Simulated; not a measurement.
# H4S2, r2SCAN: a self-consistent calculation at fixed positions

Program: an electronic-structure code (development build), plane waves with its own PAW datasets. The cell is a known structure type with other elements put in, at an estimated volume, with no exact symmetry. It was generated, and needn't be a real material.

## Input

Lengths are in Å, energies in eV and positions fractional. Keys for the starting density, mixing and convergence are left out.

```yaml
crystal:
  lattice:
    - [-2.9472116, 6.05671257, 3.02751072]
    - [2.7518618, -0.03572798, 2.90361688]
    - [2.7900248, 2.98670837, -0.07389098]
  atoms:
    - { symbol: H, position: [0.131847, 0.442779, 0.261903] }
    - { symbol: H, position: [0.643633, 0.895024, 0.276412] }
    - { symbol: H, position: [0.351249, 0.155673, 0.820977] }
    - { symbol: H, position: [0.869815, 0.666109, 0.76703] }
    - { symbol: S, position: [0.964144, 0.993322, 0.031224] }
    - { symbol: S, position: [0.504834, 0.505719, 0.98146] }
kpoints:
  mp_grid: { grid: [3, 5, 5], shift: [0.0, 0.5, 0.5] }
magnetization:
  spin_polarized: false
scf:
  occupations: { method: fermi_dirac }
  lower_state_search: "off"
hamiltonian:
  pseudopotentials: { kind: paw }
  xc: r2scan
basis:
  ecutwfc: 500
```

## Result

- Free energy: -1865.9636 eV per cell, -310.9939 eV per atom (its zero depends on the PAW datasets)
- Energy extrapolated to zero smearing: -1865.9512 eV per cell
- Valence electrons: 16
- k-points at the start of the run: 38
- Spin: not polarised

Electrons near each atom are the smooth valence density's integral over a sphere (radii in Å: H 0.66, S 1.32). The spheres may overlap, only waves up to 11 Å⁻¹ are summed, and the values aren't ionic charges.

| Atom | Electrons |
|---|---|
| H 1 | 0.36 |
| H 2 | 0.38 |
| H 3 | 0.37 |
| H 4 | 0.37 |
| S 5 | 4.81 |
| S 6 | 4.80 |

Long-wave Fourier components of the smooth valence density, as the integral over the cell of the density times exp(-iG·r), in electrons:

| h k l | d, Å | Re | Im |
|---|---|---|---|
| 1 0 0 | 6.917 | -0.02 | 1.26 |
| 1 0 1 | 3.608 | -0.04 | -0.37 |
| 0 1 0 | 3.532 | -0.07 | 0.45 |
| 2 0 0 | 3.459 | 5.50 | 1.19 |
| 0 0 1 | 3.420 | 6.15 | -0.28 |
| 0 1 1 | 3.373 | 0.12 | -0.83 |
| 1 -1 0 | 3.358 | 5.99 | 0.56 |
| 1 1 1 | 3.304 | 5.87 | 0.39 |
| 2 0 1 | 3.016 | 2.98 | 1.28 |
| 1 1 0 | 2.969 | 2.88 | 1.09 |
| 1 -1 -1 | 2.817 | 2.61 | -0.30 |
| 1 0 -1 | 2.712 | -0.23 | 0.92 |
| 2 1 1 | 2.700 | -0.09 | 0.57 |
| 2 -1 0 | 2.682 | -0.33 | 0.91 |

This state isn't known to be the ground state.
